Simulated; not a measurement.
# Ni12Pu3, revPBE: a self-consistent calculation at fixed positions

Program: an electronic-structure code (development build), plane waves with its own PAW datasets. The cell matches entry 2310178 of the Crystallography Open Database, at 1.006 times its volume per atom.

## Input

Lengths are in Å, energies in eV and positions fractional. Keys for the starting density, mixing and convergence are left out.

```yaml
crystal:
  lattice:
    - [2.44002195, 4.23872396, 0.0]
    - [2.44002195, -4.23872396, 0.0]
    - [1.78704802, 0.0, -10.13483908]
  atoms:
    - { symbol: Ni, position: [0.5712, 0.5712, 0.8013] }
    - { symbol: Ni, position: [0.4288, 0.4288, 0.1987] }
    - { symbol: Ni, position: [0.5706, 0.0692, 0.8007] }
    - { symbol: Ni, position: [0.9308, 0.4294, 0.1993] }
    - { symbol: Ni, position: [0.4294, 0.9308, 0.1993] }
    - { symbol: Ni, position: [0.0692, 0.5706, 0.8007] }
    - { symbol: Pu, position: [0.1263, 0.1263, 0.6448] }
    - { symbol: Pu, position: [0.8737, 0.8737, 0.3552] }
    - { symbol: Ni, position: [0.3331, 0.6669, 0.0] }
    - { symbol: Ni, position: [0.6669, 0.3331, 0.0] }
    - { symbol: Pu, position: [0.0, 0.0, 0.0] }
    - { symbol: Ni, position: [0.4722, 0.8122, 0.5934] }
    - { symbol: Ni, position: [0.1878, 0.5278, 0.4066] }
    - { symbol: Ni, position: [0.5278, 0.1878, 0.4066] }
    - { symbol: Ni, position: [0.8122, 0.4722, 0.5934] }
kpoints:
  mp_grid: { grid: [4, 4, 2], shift: [0.0, 0.0, 0.0] }
magnetization:
  spin_polarized: false
scf:
  occupations: { method: fermi_dirac, width: 0.057 }
  lower_state_search: "off"
hamiltonian:
  pseudopotentials: { kind: paw }
  xc: revpbe
basis:
  ecutwfc: 420
```

## Result

- Free energy: -115375.8191 eV per cell, -7691.7213 eV per atom (its zero depends on the PAW datasets)
- Energy extrapolated to zero smearing: -115375.4837 eV per cell
- Valence electrons: 264
- k-points at the start of the run: 14
- Spin: not polarised

Electrons near each atom are the smooth valence density's integral over a sphere (radii in Å: Ni 1.38, Pu 1.40). The spheres may overlap, only waves up to 11 Å⁻¹ are summed, and the values aren't ionic charges.

| Atom | Electrons |
|---|---|
| Ni 1 | 17.95 |
| Ni 2 | 17.95 |
| Ni 3 | 17.97 |
| Ni 4 | 17.97 |
| Ni 5 | 17.97 |
| Ni 6 | 17.97 |
| Pu 7 | 13.21 |
| Pu 8 | 13.21 |
| Ni 9 | 17.92 |
| Ni 10 | 17.92 |
| Pu 11 | 13.20 |
| Ni 12 | 17.78 |
| Ni 13 | 17.78 |
| Ni 14 | 17.78 |
| Ni 15 | 17.78 |

Long-wave Fourier components of the smooth valence density, as the integral over the cell of the density times exp(-iG·r), in electrons:

| h k l | d, Å | Re | Im |
|---|---|---|---|
| 0 0 1 | 10.135 | 6.33 | 0.00 |
| 0 0 2 | 5.067 | -14.4 | 0.00 |
| 1 -1 0 | 4.239 | -48.2 | 0.00 |
| 0 1 0 | 4.181 | -36.8 | 0.00 |
| 1 0 0 | 4.181 | -36.8 | 0.00 |
| 0 1 1 | 4.089 | -21.2 | 0.00 |
| 1 0 1 | 4.089 | -21.2 | 0.00 |
| 1 -1 1 | 3.910 | 0.16 | 0.00 |
| 1 -1 -1 | 3.910 | 0.16 | 0.00 |
| 0 1 -1 | 3.674 | 7.21 | 0.00 |
| 1 0 -1 | 3.674 | 7.21 | 0.00 |
| 0 1 2 | 3.494 | 5.58 | 0.00 |
| 1 0 2 | 3.494 | 5.58 | 0.00 |
| 0 0 3 | 3.378 | -6.79 | 0.00 |

This state isn't known to be the ground state. Spin polarisation was switched off, and a magnetic state may lie much lower.
